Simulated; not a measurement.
# Am2O4, PBE +U: a self-consistent calculation at fixed positions

Program: an electronic-structure code (development build), plane waves with its own PAW datasets. The cell is a known structure type with other elements put in, at an estimated volume. It was generated, and needn't be a real material.

## Input

Lengths are in Å, energies in eV and positions fractional. Keys for the starting density, mixing and convergence are left out.

```yaml
crystal:
  lattice:
    - [2.73667853, 2.73667853, 0.0]
    - [-2.73667853, 2.73667853, 0.0]
    - [0.0, 0.0, 5.47335706]
  atoms:
    - { symbol: Am, position: [0.0, 0.0, 0.0], spin: 5.0 }
    - { symbol: Am, position: [0.5, 0.5, 0.5], spin: 5.0 }
    - { symbol: O, position: [0.5, 0.0, 0.25] }
    - { symbol: O, position: [0.0, 0.5, 0.75] }
    - { symbol: O, position: [0.5, 0.0, 0.75] }
    - { symbol: O, position: [0.0, 0.5, 0.25] }
kpoints:
  mp_grid: { grid: [5, 5, 4], shift: [0.0, 0.0, 0.0] }
magnetization:
  spin_polarized: true
scf:
  occupations: { method: fermi_dirac }
hamiltonian:
  pseudopotentials: { kind: paw }
  xc: pbe
  hubbard:
    projectors: all-electron-ortho-atomic
    sites: [{ species: Am, l: f, u_eff: 6.03 }]
basis:
  ecutwfc: 420
```

## Result

- Free energy: -33502.5292 eV per cell, -5583.7549 eV per atom (its zero depends on the PAW datasets)
- Energy extrapolated to zero smearing: -33502.4721 eV per cell
- Valence electrons: 58
- k-points at the start of the run: 18
- Spin: collinear
- Total spin moment of the cell: about 10.0 μB

Electrons near each atom are the smooth valence density's integral over a sphere (radii in Å: Am 1.40, O 0.95). The spheres may overlap, only waves up to 11 Å⁻¹ are summed, and the values aren't ionic charges. The spin moments are the program's own, from other spheres that don't overlap.

| Atom | Electrons | Spin moment, μB |
|---|---|---|
| Am 1 | 14.38 | 5.25 |
| Am 2 | 14.38 | 5.25 |
| O 3 | 5.65 | -0.40 |
| O 4 | 5.65 | -0.40 |
| O 5 | 5.65 | -0.40 |
| O 6 | 5.65 | -0.40 |

Long-wave Fourier components of the smooth valence density, as the integral over the cell of the density times exp(-iG·r), in electrons:

| h k l | d, Å | Re | Im |
|---|---|---|---|
| 0 1 1 | 3.160 | 18.2 | 0.00 |
| 0 1 -1 | 3.160 | 18.2 | 0.00 |
| 1 0 1 | 3.160 | 18.2 | 0.00 |
| 1 0 -1 | 3.160 | 18.2 | 0.00 |
| 1 1 0 | 2.737 | -1.53 | 0.00 |
| 0 0 2 | 2.737 | -1.53 | 0.00 |
| 1 -1 0 | 2.737 | -1.53 | 0.00 |
| 0 2 0 | 1.935 | 20.0 | 0.00 |
| 1 1 2 | 1.935 | 20.0 | 0.00 |
| 1 1 -2 | 1.935 | 20.0 | 0.00 |
| 1 -1 2 | 1.935 | 20.0 | 0.00 |
| 1 -1 -2 | 1.935 | 20.0 | 0.00 |
| 2 0 0 | 1.935 | 20.0 | 0.00 |
| 1 2 1 | 1.650 | 5.68 | 0.00 |

This state isn't known to be the ground state. An open f shell has many self-consistent states, and a run often ends in a higher one.
